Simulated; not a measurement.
# Gd2Si4Cu4, a composed functional: a self-consistent calculation at fixed positions

Program: an electronic-structure code (development build), plane waves with its own PAW datasets. The cell is a known structure type with other elements put in, at an estimated volume. It was generated, and needn't be a real material.

## Input

Lengths are in Å, energies in eV and positions fractional. Keys for the starting density, mixing and convergence are left out.

```yaml
crystal:
  lattice:
    - [3.93096, 3.93096, 0.0]
    - [-3.93096, 3.93096, 0.0]
    - [1.96548, 1.96548, -4.717252]
  atoms:
    - { symbol: Gd, position: [0.0, 0.0, 0.0], spin: 7.0 }
    - { symbol: Gd, position: [0.5, 0.5, 0.0], spin: 7.0 }
    - { symbol: Si, position: [0.375, 0.0, 0.25] }
    - { symbol: Si, position: [0.875, 0.5, 0.25] }
    - { symbol: Si, position: [0.125, 0.5, 0.75] }
    - { symbol: Si, position: [0.625, 0.0, 0.75] }
    - { symbol: Cu, position: [0.0, 0.75, 0.5], spin: 1.0 }
    - { symbol: Cu, position: [0.5, 0.25, 0.5], spin: 1.0 }
    - { symbol: Cu, position: [0.0, 0.25, 0.5], spin: 1.0 }
    - { symbol: Cu, position: [0.5, 0.75, 0.5], spin: 1.0 }
kpoints:
  mp_grid: { grid: [4, 3, 4], shift: [0.0, 0.0, 0.0] }
magnetization:
  spin_polarized: true
scf:
  occupations: { method: fermi_dirac }
hamiltonian:
  pseudopotentials: { kind: paw }
  xc: { exchange: { rpw86: 0.84, b88: 0.16 }, correlation: pbe }
basis:
  ecutwfc: 420
```

## Result

- Free energy: -47971.0070 eV per cell, -4797.1007 eV per atom (its zero depends on the PAW datasets)
- Energy extrapolated to zero smearing: -47970.9587 eV per cell
- Valence electrons: 128
- k-points at the start of the run: 14
- Spin: collinear
- Total spin moment of the cell: about 13.9 μB

Electrons near each atom are the smooth valence density's integral over a sphere (radii in Å: Gd 1.40, Si 1.40, Cu 1.40). The spheres may overlap, only waves up to 11 Å⁻¹ are summed, and the values aren't ionic charges. The spin moments are the program's own, from other spheres that don't overlap.

| Atom | Electrons | Spin moment, μB |
|---|---|---|
| Gd 1 | 15.87 | 6.95 |
| Gd 2 | 15.87 | 6.95 |
| Si 3 | 3.85 | -0.02 |
| Si 4 | 3.85 | -0.02 |
| Si 5 | 3.85 | -0.02 |
| Si 6 | 3.85 | -0.02 |
| Cu 7 | 19.18 | -0.01 |
| Cu 8 | 19.18 | -0.01 |
| Cu 9 | 19.18 | -0.01 |
| Cu 10 | 19.18 | -0.01 |

Long-wave Fourier components of the smooth valence density, as its integral over the cell times exp(-iG·r), in electrons:

| h k l | d, Å | Re | Im |
|---|---|---|---|
| 0 0 1 | 4.717 | -39.5 | 0.00 |
| 1 1 0 | 3.629 | 19.2 | 0.00 |
| 1 1 1 | 3.629 | 19.2 | 0.00 |
| 1 -1 0 | 3.629 | 19.2 | 0.00 |
| 1 -1 1 | 3.629 | 19.2 | 0.00 |
| 0 2 0 | 2.780 | -33.4 | 0.00 |
| 2 0 1 | 2.780 | -33.4 | 0.00 |
| 1 1 2 | 2.456 | 18.5 | 0.00 |
| 1 1 -1 | 2.456 | 18.5 | 0.00 |
| 1 -1 2 | 2.456 | 18.5 | 0.00 |
| 1 -1 -1 | 2.456 | 18.5 | 0.00 |
| 0 2 1 | 2.395 | 68.1 | 0.00 |
| 0 2 -1 | 2.395 | 68.1 | 0.00 |
| 2 0 0 | 2.395 | 68.1 | 0.00 |

This state isn't known to be the ground state.
